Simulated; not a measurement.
# TiO3La, PBEsol: a self-consistent calculation at fixed positions

Program: an electronic-structure code (development build), plane waves with its own PAW datasets. The cell is a known structure type with other elements put in, at an estimated volume. It was generated, and needn't be a real material.

## Input

Lengths are in Å, energies in eV and positions fractional. Keys for the starting density, mixing and convergence are left out.

```yaml
crystal:
  lattice:
    - [3.864572, 0.0, 0.0]
    - [0.0, 3.864572, 0.0]
    - [0.0, 0.0, 3.864572]
  atoms:
    - { symbol: Ti, position: [0.5, 0.5, 0.5] }
    - { symbol: O, position: [0.5, 0.5, 0.0] }
    - { symbol: O, position: [0.0, 0.5, 0.5] }
    - { symbol: O, position: [0.5, 0.0, 0.5] }
    - { symbol: La, position: [0.0, 0.0, 0.0] }
kpoints:
  mp_grid: { grid: [5, 5, 5], shift: [0.5, 0.5, 0.5] }
magnetization:
  spin_polarized: false
scf:
  occupations: { method: fermi_dirac }
  lower_state_search: "off"
hamiltonian:
  pseudopotentials: { kind: paw }
  xc: pbesol
basis:
  ecutwfc: 420
```

## Result

- Free energy: -10326.5247 eV per cell, -2065.3049 eV per atom (its zero depends on the PAW datasets)
- Energy extrapolated to zero smearing: -10326.5081 eV per cell
- Valence electrons: 41
- k-points at the start of the run: 10
- Spin: not polarised

Electrons near each atom are the smooth valence density's integral over a sphere (radii in Å: Ti 1.40, O 0.95, La 1.40). The spheres may overlap, only waves up to 11 Å⁻¹ are summed, and the values aren't ionic charges.

| Atom | Electrons |
|---|---|
| Ti 1 | 12.51 |
| O 2 | 5.75 |
| O 3 | 5.75 |
| O 4 | 5.75 |
| La 5 | 8.20 |

Long-wave Fourier components of the smooth valence density, as its integral over the cell times exp(-iG·r), in electrons:

| h k l | d, Å | Re | Im |
|---|---|---|---|
| 0 0 1 | 3.865 | -7.99 | 0.00 |
| 0 1 0 | 3.865 | -7.99 | 0.00 |
| 1 0 0 | 3.865 | -7.99 | 0.00 |
| 0 1 1 | 2.733 | 5.93 | 0.00 |
| 0 1 -1 | 2.733 | 5.93 | 0.00 |
| 1 0 1 | 2.733 | 5.93 | 0.00 |
| 1 0 -1 | 2.733 | 5.93 | 0.00 |
| 1 1 0 | 2.733 | 5.93 | 0.00 |
| 1 -1 0 | 2.733 | 5.93 | 0.00 |
| 1 1 1 | 2.231 | 7.04 | 0.00 |
| 1 1 -1 | 2.231 | 7.04 | 0.00 |
| 1 -1 1 | 2.231 | 7.04 | 0.00 |
| 1 -1 -1 | 2.231 | 7.04 | 0.00 |
| 0 0 2 | 1.932 | 14.4 | 0.00 |

This state isn't known to be the ground state.
